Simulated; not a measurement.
# IPdSn3, PBE: a self-consistent calculation at fixed positions

Program: an electronic-structure code (development build), plane waves with its own PAW datasets. The cell is a known structure type with other elements put in, then strained and with its atoms displaced. It was generated, and needn't be a real material.

## Input

Lengths are in Å, energies in eV and positions fractional. Keys for the starting density, mixing and convergence are left out.

```yaml
crystal:
  lattice:
    - [0.134343, 4.932262, 0.048682]
    - [4.958766, 0.134343, 0.020907]
    - [2.522046, 2.476236, -5.679874]
  atoms:
    - { symbol: I, position: [0.977163, 0.086045, 0.994538] }
    - { symbol: Pd, position: [0.641009, 0.613969, 0.681225] }
    - { symbol: Sn, position: [0.714536, 0.220964, 0.516332] }
    - { symbol: Sn, position: [0.245024, 0.72744, 0.493735] }
    - { symbol: Sn, position: [0.439175, 0.410235, 0.143506] }
kpoints:
  mp_grid: { grid: [4, 4, 3], shift: [0.5, 0.5, 0.5] }
magnetization:
  spin_polarized: false
scf:
  occupations: { method: fermi_dirac }
  lower_state_search: "off"
hamiltonian:
  pseudopotentials: { kind: paw }
  xc: pbe
basis:
  ecutwfc: 420
```

## Result

- Free energy: -32558.4553 eV per cell, -6511.6911 eV per atom (its zero depends on the PAW datasets)
- Energy extrapolated to zero smearing: -32558.4010 eV per cell
- Valence electrons: 77
- k-points at the start of the run: 24
- Spin: not polarised

Electrons near each atom are the smooth valence density's integral over a sphere (radii in Å: I 1.40, Pd 1.40, Sn 1.40). The spheres may overlap, only waves up to 11 Å⁻¹ are summed, and the values aren't ionic charges.

| Atom | Electrons |
|---|---|
| I 1 | 15.03 |
| Pd 2 | 17.43 |
| Sn 3 | 12.19 |
| Sn 4 | 12.16 |
| Sn 5 | 12.15 |

Long-wave Fourier components of the smooth valence density, as its integral over the cell times exp(-iG·r), in electrons:

| h k l | d, Å | Re | Im |
|---|---|---|---|
| 0 0 1 | 5.714 | -8.29 | 6.44 |
| 0 1 0 | 4.557 | -8.36 | -2.72 |
| 1 0 0 | 4.556 | -8.18 | 9.10 |
| 0 1 1 | 4.532 | -1.54 | -16.9 |
| 1 0 1 | 4.492 | -2.16 | -5.59 |
| 1 1 1 | 3.591 | 14.3 | -3.26 |
| 1 -1 0 | 3.402 | 12.3 | 3.93 |
| 1 1 0 | 3.068 | 29.7 | -4.46 |
| 1 0 -1 | 3.042 | 22.0 | -3.41 |
| 0 1 -1 | 3.031 | 17.0 | -9.10 |
| 1 1 2 | 3.014 | 22.0 | 2.07 |
| 0 1 2 | 3.008 | 16.0 | 4.61 |
| 1 0 2 | 2.985 | 21.0 | 9.90 |
| 1 -1 -1 | 2.934 | 23.1 | 1.80 |

This state isn't known to be the ground state.
